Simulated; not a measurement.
# Ru4S8, PBE: a self-consistent calculation at fixed positions

Program: an electronic-structure code (development build), plane waves with its own PAW datasets. The cell is strained, with displaced atoms. It was generated, and needn't be a real material.

## Input

Lengths are in Å, energies in eV and positions fractional. Keys for the starting density, mixing and convergence are left out.

```yaml
crystal:
  lattice:
    - [6.670748, 0.070471, -0.277916]
    - [0.070471, 7.117498, -0.01192]
    - [-0.277916, -0.01192, 6.778399]
  atoms:
    - { symbol: Ru, position: [0.938052, 0.996144, 0.97147] }
    - { symbol: Ru, position: [0.495197, 0.011909, 0.555454] }
    - { symbol: Ru, position: [0.551494, 0.48176, 0.030091] }
    - { symbol: Ru, position: [0.017787, 0.579726, 0.471481] }
    - { symbol: S, position: [0.618668, 0.61394, 0.670975] }
    - { symbol: S, position: [0.887975, 0.361451, 0.057958] }
    - { symbol: S, position: [0.129997, 0.842384, 0.387888] }
    - { symbol: S, position: [0.338599, 0.146198, 0.888502] }
    - { symbol: S, position: [0.397181, 0.377588, 0.298647] }
    - { symbol: S, position: [0.206786, 0.642246, 0.798253] }
    - { symbol: S, position: [0.896903, 0.080053, 0.697512] }
    - { symbol: S, position: [0.608015, 0.877484, 0.116322] }
kpoints:
  mp_grid: { grid: [3, 3, 3], shift: [0.5, 0.5, 0.5] }
magnetization:
  spin_polarized: false
scf:
  occupations: { method: fermi_dirac }
  lower_state_search: "off"
hamiltonian:
  pseudopotentials: { kind: paw }
  xc: pbe
basis:
  ecutwfc: 420
```

## Result

- Free energy: -30719.4246 eV per cell, -2559.9520 eV per atom (its zero depends on the PAW datasets)
- Energy extrapolated to zero smearing: -30719.1399 eV per cell
- Valence electrons: 112
- k-points at the start of the run: 14
- Spin: not polarised

Electrons near each atom are the smooth valence density's integral over a sphere (radii in Å: Ru 1.40, S 1.32). The spheres may overlap, only waves up to 11 Å⁻¹ are summed, and the values aren't ionic charges.

| Atom | Electrons |
|---|---|
| Ru 1 | 15.10 |
| Ru 2 | 14.40 |
| Ru 3 | 14.75 |
| Ru 4 | 14.82 |
| S 5 | 4.91 |
| S 6 | 5.05 |
| S 7 | 5.25 |
| S 8 | 4.89 |
| S 9 | 5.04 |
| S 10 | 4.95 |
| S 11 | 5.59 |
| S 12 | 4.92 |

Long-wave Fourier components of the smooth valence density, as its integral over the cell times exp(-iG·r), in electrons:

| h k l | d, Å | Re | Im |
|---|---|---|---|
| 0 1 0 | 7.116 | 1.81 | 5.79 |
| 0 0 1 | 6.761 | 5.11 | 6.30 |
| 1 0 0 | 6.653 | -2.20 | 4.93 |
| 1 0 -1 | 4.950 | -1.73 | 12.0 |
| 1 1 0 | 4.910 | 4.60 | 10.3 |
| 0 1 -1 | 4.907 | -0.28 | -22.9 |
| 0 1 1 | 4.896 | -0.70 | -0.17 |
| 1 -1 0 | 4.811 | 1.03 | -5.33 |
| 1 0 1 | 4.558 | -2.80 | 12.2 |
| 1 1 -1 | 4.096 | 31.1 | -8.69 |
| 1 -1 -1 | 4.032 | 40.8 | 8.99 |
| 1 1 1 | 3.860 | 34.5 | -7.51 |
| 1 -1 1 | 3.817 | 31.2 | 6.40 |
| 0 2 0 | 3.558 | 37.1 | -7.46 |

This state isn't known to be the ground state.
